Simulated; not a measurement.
# FeF6Cs2Ga, r2SCAN: a self-consistent calculation at fixed positions

Program: an electronic-structure code (development build), plane waves with its own PAW datasets. The cell is a known structure type with other elements put in, at an estimated volume. It was generated, and needn't be a real material.

## Input

Lengths are in Å, energies in eV and positions fractional. Keys for the starting density, mixing and convergence are left out.

```yaml
crystal:
  lattice:
    - [0.0, 4.57790093, 4.57790093]
    - [4.57790093, 0.0, 4.57790093]
    - [4.57790093, 4.57790093, 0.0]
  atoms:
    - { symbol: Fe, position: [0.0, 0.0, 0.0] }
    - { symbol: F, position: [0.79, 0.21, 0.21] }
    - { symbol: F, position: [0.21, 0.79, 0.21] }
    - { symbol: F, position: [0.21, 0.79, 0.79] }
    - { symbol: F, position: [0.79, 0.21, 0.79] }
    - { symbol: F, position: [0.21, 0.21, 0.79] }
    - { symbol: F, position: [0.79, 0.79, 0.21] }
    - { symbol: Cs, position: [0.25, 0.25, 0.25] }
    - { symbol: Cs, position: [0.75, 0.75, 0.75] }
    - { symbol: Ga, position: [0.5, 0.5, 0.5] }
kpoints:
  mp_grid: { grid: [4, 4, 4], shift: [0.0, 0.0, 0.0] }
magnetization:
  spin_polarized: false
scf:
  occupations: { method: fermi_dirac, width: 0.1068 }
  lower_state_search: "off"
hamiltonian:
  pseudopotentials: { kind: paw }
  xc: r2scan
basis:
  ecutwfc: 500
```

## Result

- Free energy: -24513.1967 eV per cell, -2451.3197 eV per atom (its zero depends on the PAW datasets)
- Energy extrapolated to zero smearing: -24513.0529 eV per cell
- Valence electrons: 89
- k-points at the start of the run: 8
- Spin: not polarised

Electrons near each atom are the smooth valence density's integral over a sphere (radii in Å: Fe 1.40, F 0.96, Cs 1.40, Ga 1.40). The spheres may overlap, only waves up to 11 Å⁻¹ are summed, and the values aren't ionic charges.

| Atom | Electrons |
|---|---|
| Fe 1 | 16.32 |
| F 2 | 6.71 |
| F 3 | 6.71 |
| F 4 | 6.71 |
| F 5 | 6.71 |
| F 6 | 6.71 |
| F 7 | 6.71 |
| Cs 8 | 6.68 |
| Cs 9 | 6.68 |
| Ga 10 | 11.39 |

Long-wave Fourier components of the smooth valence density, as its integral over the cell times exp(-iG·r), in electrons:

| h k l | d, Å | Re | Im |
|---|---|---|---|
| 0 0 1 | 5.286 | 12.6 | 0.00 |
| 0 1 0 | 5.286 | 12.6 | 0.00 |
| 1 0 0 | 5.286 | 12.6 | 0.00 |
| 1 1 1 | 5.286 | 12.6 | 0.00 |
| 0 1 1 | 4.578 | 27.6 | 0.00 |
| 1 0 1 | 4.578 | 27.6 | 0.00 |
| 1 1 0 | 4.578 | 27.6 | 0.00 |
| 0 1 -1 | 3.237 | 19.2 | 0.00 |
| 1 0 -1 | 3.237 | 19.2 | 0.00 |
| 1 1 2 | 3.237 | 19.2 | 0.00 |
| 1 -1 0 | 3.237 | 19.2 | 0.00 |
| 1 2 1 | 3.237 | 19.2 | 0.00 |
| 2 1 1 | 3.237 | 19.2 | 0.00 |
| 0 1 2 | 2.761 | 0.04 | 0.00 |

This state isn't known to be the ground state.
